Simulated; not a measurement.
# Nd7Tl4, r2SCAN: a self-consistent calculation at fixed positions

Program: an electronic-structure code (development build), plane waves with its own PAW datasets. The cell is a crystal's, with a point defect. It was generated, and needn't be a real material.

## Input

Lengths are in Å, energies in eV and positions fractional. Keys for the starting density, mixing and convergence are left out.

```yaml
crystal:
  lattice:
    - [8.294889, 4.785749, 0.163945]
    - [-2.676869, 4.633166, 0.038695]
    - [0.077328, 0.099817, 6.676556]
  atoms:
    - { symbol: Nd, position: [0.000222, 0.996844, 0.022769] }
    - { symbol: Nd, position: [0.501267, 0.508968, 0.999027] }
    - { symbol: Nd, position: [0.989773, 0.998458, 0.527527] }
    - { symbol: Nd, position: [0.500995, 0.500901, 0.489117] }
    - { symbol: Tl, position: [0.155995, 0.493616, 0.312045] }
    - { symbol: Tl, position: [0.64546, 0.99967, 0.249442] }
    - { symbol: Tl, position: [0.352346, 0.9735, 0.756346] }
    - { symbol: Tl, position: [0.834819, 0.478998, 0.740825] }
    - { symbol: Nd, position: [0.682207, 0.052881, 0.757157] }
    - { symbol: Nd, position: [0.351046, 0.986925, 0.264523] }
    - { symbol: Nd, position: [0.81476, 0.492604, 0.252254] }
kpoints:
  mp_grid: { grid: [2, 4, 3], shift: [0.0, 0.5, 0.5] }
magnetization:
  spin_polarized: false
scf:
  occupations: { method: fermi_dirac }
  lower_state_search: standard
hamiltonian:
  pseudopotentials: { kind: paw }
  xc: r2scan
basis:
  ecutwfc: 500
```

## Result

- Free energy: -97233.2361 eV per cell, -8839.3851 eV per atom (its zero depends on the PAW datasets)
- Energy extrapolated to zero smearing: -97232.1368 eV per cell
- Valence electrons: 150
- k-points at the start of the run: 12
- Spin: not polarised

Electrons near each atom are the smooth valence density's integral over a sphere (radii in Å: Nd 1.40, Tl 1.40). The spheres may overlap, only waves up to 11 Å⁻¹ are summed, and the values aren't ionic charges.

| Atom | Electrons |
|---|---|
| Nd 1 | 11.53 |
| Nd 2 | 11.59 |
| Nd 3 | 11.56 |
| Nd 4 | 11.61 |
| Tl 5 | 11.38 |
| Tl 6 | 11.57 |
| Tl 7 | 11.39 |
| Tl 8 | 11.53 |
| Nd 9 | 11.66 |
| Nd 10 | 11.63 |
| Nd 11 | 11.59 |

Long-wave Fourier components of the smooth valence density, as its integral over the cell times exp(-iG·r), in electrons:

| h k l | d, Å | Re | Im |
|---|---|---|---|
| 1 0 0 | 9.572 | -9.64 | 14.4 |
| 0 0 1 | 6.673 | -5.14 | -11.2 |
| 1 0 1 | 5.565 | -11.6 | 1.68 |
| 1 0 -1 | 5.387 | 6.49 | 4.18 |
| 0 1 0 | 5.351 | 9.95 | -2.20 |
| 2 0 0 | 4.786 | 9.40 | 9.68 |
| 1 -1 0 | 4.672 | -2.78 | -6.56 |
| 1 1 0 | 4.668 | 9.49 | -9.64 |
| 0 1 1 | 4.204 | 6.85 | 9.32 |
| 0 1 -1 | 4.145 | 1.43 | -7.96 |
| 2 0 1 | 3.955 | -10.1 | 1.63 |
| 1 1 1 | 3.879 | 7.98 | 6.78 |
| 1 -1 1 | 3.835 | 8.56 | -1.01 |
| 2 0 -1 | 3.827 | 13.0 | -0.21 |

This state isn't known to be the ground state.
